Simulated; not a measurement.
# Pd4Yb4In4, revPBE: a self-consistent calculation at fixed positions

Program: an electronic-structure code (development build), plane waves with its own PAW datasets. The cell is a crystal's, with a point defect. It was generated, and needn't be a real material.

## Input

Lengths are in Å, energies in eV and positions fractional. Keys for the starting density, mixing and convergence are left out.

```yaml
crystal:
  lattice:
    - [7.114806, -0.105564, -0.10684]
    - [-0.064422, 4.364482, 0.018729]
    - [-0.124728, 0.035829, 8.79649]
  atoms:
    - { symbol: Pd, position: [0.033482, 0.28304, 0.666298] }
    - { symbol: Yb, position: [0.480751, 0.714293, 0.17109] }
    - { symbol: Yb, position: [0.541972, 0.233161, 0.830421] }
    - { symbol: Yb, position: [0.963097, 0.74177, 0.309487] }
    - { symbol: Yb, position: [0.272228, 0.218799, 0.310632] }
    - { symbol: Pd, position: [0.220316, 0.824207, 0.91179] }
    - { symbol: Pd, position: [0.793422, 0.298943, 0.116094] }
    - { symbol: Pd, position: [0.732699, 0.776063, 0.640401] }
    - { symbol: In, position: [0.097259, 0.196676, 0.056927] }
    - { symbol: In, position: [0.392702, 0.752649, 0.556853] }
    - { symbol: In, position: [0.619611, 0.199876, 0.495014] }
    - { symbol: In, position: [0.86527, 0.724946, 0.959332] }
kpoints:
  mp_grid: { grid: [3, 4, 2], shift: [0.0, 0.0, 0.0] }
magnetization:
  spin_polarized: false
scf:
  occupations: { method: fermi_dirac }
  lower_state_search: "off"
hamiltonian:
  pseudopotentials: { kind: paw }
  xc: revpbe
basis:
  ecutwfc: 420
```

## Result

- Free energy: -105541.6041 eV per cell, -8795.1337 eV per atom (its zero depends on the PAW datasets)
- Energy extrapolated to zero smearing: -105541.3847 eV per cell
- Valence electrons: 220
- k-points at the start of the run: 14
- Spin: not polarised

Electrons near each atom are the smooth valence density's integral over a sphere (radii in Å: Pd 1.40, Yb 1.40, In 1.40). The spheres may overlap, only waves up to 11 Å⁻¹ are summed, and the values aren't ionic charges.

| Atom | Electrons |
|---|---|
| Pd 1 | 16.93 |
| Yb 2 | 22.12 |
| Yb 3 | 22.00 |
| Yb 4 | 22.08 |
| Yb 5 | 22.39 |
| Pd 6 | 17.44 |
| Pd 7 | 17.69 |
| Pd 8 | 17.44 |
| In 9 | 12.17 |
| In 10 | 11.64 |
| In 11 | 11.77 |
| In 12 | 11.78 |

Long-wave Fourier components of the smooth valence density, as the integral over the cell of the density times exp(-iG·r), in electrons:

| h k l | d, Å | Re | Im |
|---|---|---|---|
| 0 0 1 | 8.793 | 12.5 | -14.1 |
| 1 0 0 | 7.110 | -3.14 | 1.63 |
| 1 0 -1 | 5.609 | 18.6 | 7.19 |
| 1 0 1 | 5.452 | -10.5 | -10.6 |
| 0 0 2 | 4.397 | -18.5 | -9.01 |
| 0 1 0 | 4.363 | 6.93 | 0.02 |
| 0 1 1 | 3.920 | 8.29 | 6.09 |
| 0 1 -1 | 3.896 | -11.1 | -7.58 |
| 1 0 -2 | 3.789 | -26.6 | 5.61 |
| 1 -1 0 | 3.768 | 4.04 | -13.7 |
| 1 0 2 | 3.692 | 30.7 | 8.23 |
| 1 1 0 | 3.671 | -9.65 | -8.06 |
| 2 0 0 | 3.555 | 11.8 | 2.27 |
| 1 -1 -1 | 3.492 | -10.9 | 4.91 |

This state isn't known to be the ground state.
